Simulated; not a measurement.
# V2Cl2O2, a composed functional: a self-consistent calculation at fixed positions

Program: an electronic-structure code (development build), plane waves with its own PAW datasets. The cell is strained, with displaced atoms. It was generated, and needn't be a real material.

## Input

Lengths are in Å, energies in eV and positions fractional. Keys for the starting density, mixing and convergence are left out.

```yaml
crystal:
  lattice:
    - [3.825939, -0.021475, 0.142872]
    - [-0.018748, 3.078949, 0.035413]
    - [0.298974, 0.084884, 7.877576]
  atoms:
    - { symbol: V, position: [0.982546, 0.501598, 0.103656] }
    - { symbol: V, position: [0.509057, 0.978201, 0.877673] }
    - { symbol: Cl, position: [0.021641, 0.019406, 0.329471] }
    - { symbol: Cl, position: [0.512387, 0.490291, 0.677775] }
    - { symbol: O, position: [0.981872, 0.986787, 0.963527] }
    - { symbol: O, position: [0.516184, 0.491408, 0.038689] }
kpoints:
  mp_grid: { grid: [5, 6, 3], shift: [0.5, 0.5, 0.0] }
magnetization:
  spin_polarized: false
scf:
  occupations: { method: fermi_dirac, width: 0.0262 }
  lower_state_search: "off"
hamiltonian:
  pseudopotentials: { kind: paw }
  xc:
    exchange: { pbe: { weight: 1.0, kappa: 0.751, mu: 0.1339 } }
    correlation: { pbe: { weight: 1.0, beta: 0.0683 } }
basis:
  ecutwfc: 420
```

## Result

- Free energy: -9013.3967 eV per cell, -1502.2328 eV per atom (its zero depends on the PAW datasets)
- Energy extrapolated to zero smearing: -9013.3866 eV per cell
- Valence electrons: 52
- k-points at the start of the run: 45
- Spin: not polarised

Electrons near each atom are the smooth valence density's integral over a sphere (radii in Å: V 1.40, Cl 1.28, O 0.95). The spheres may overlap, only waves up to 11 Å⁻¹ are summed, and the values aren't ionic charges.

| Atom | Electrons |
|---|---|
| V 1 | 13.17 |
| V 2 | 13.03 |
| Cl 3 | 6.26 |
| Cl 4 | 6.37 |
| O 5 | 5.81 |
| O 6 | 5.78 |

Long-wave Fourier components of the smooth valence density, as its integral over the cell times exp(-iG·r), in electrons:

| h k l | d, Å | Re | Im |
|---|---|---|---|
| 0 0 1 | 7.859 | 23.5 | 1.09 |
| 0 0 2 | 3.930 | 6.43 | 0.53 |
| 1 0 0 | 3.817 | -0.13 | 2.39 |
| 1 0 1 | 3.540 | -0.09 | -14.9 |
| 1 0 -1 | 3.336 | 0.98 | 18.6 |
| 0 1 0 | 3.078 | -0.08 | 0.70 |
| 0 1 1 | 2.889 | -1.84 | 7.84 |
| 1 0 2 | 2.848 | 3.10 | -5.44 |
| 0 1 -1 | 2.844 | 0.23 | -5.33 |
| 1 0 -2 | 2.640 | 1.19 | 7.66 |
| 0 0 3 | 2.620 | 3.89 | -1.92 |
| 0 1 2 | 2.451 | -2.42 | 21.6 |
| 1 -1 0 | 2.412 | -1.60 | -0.29 |
| 0 1 -2 | 2.397 | -0.41 | -20.2 |

This state isn't known to be the ground state.
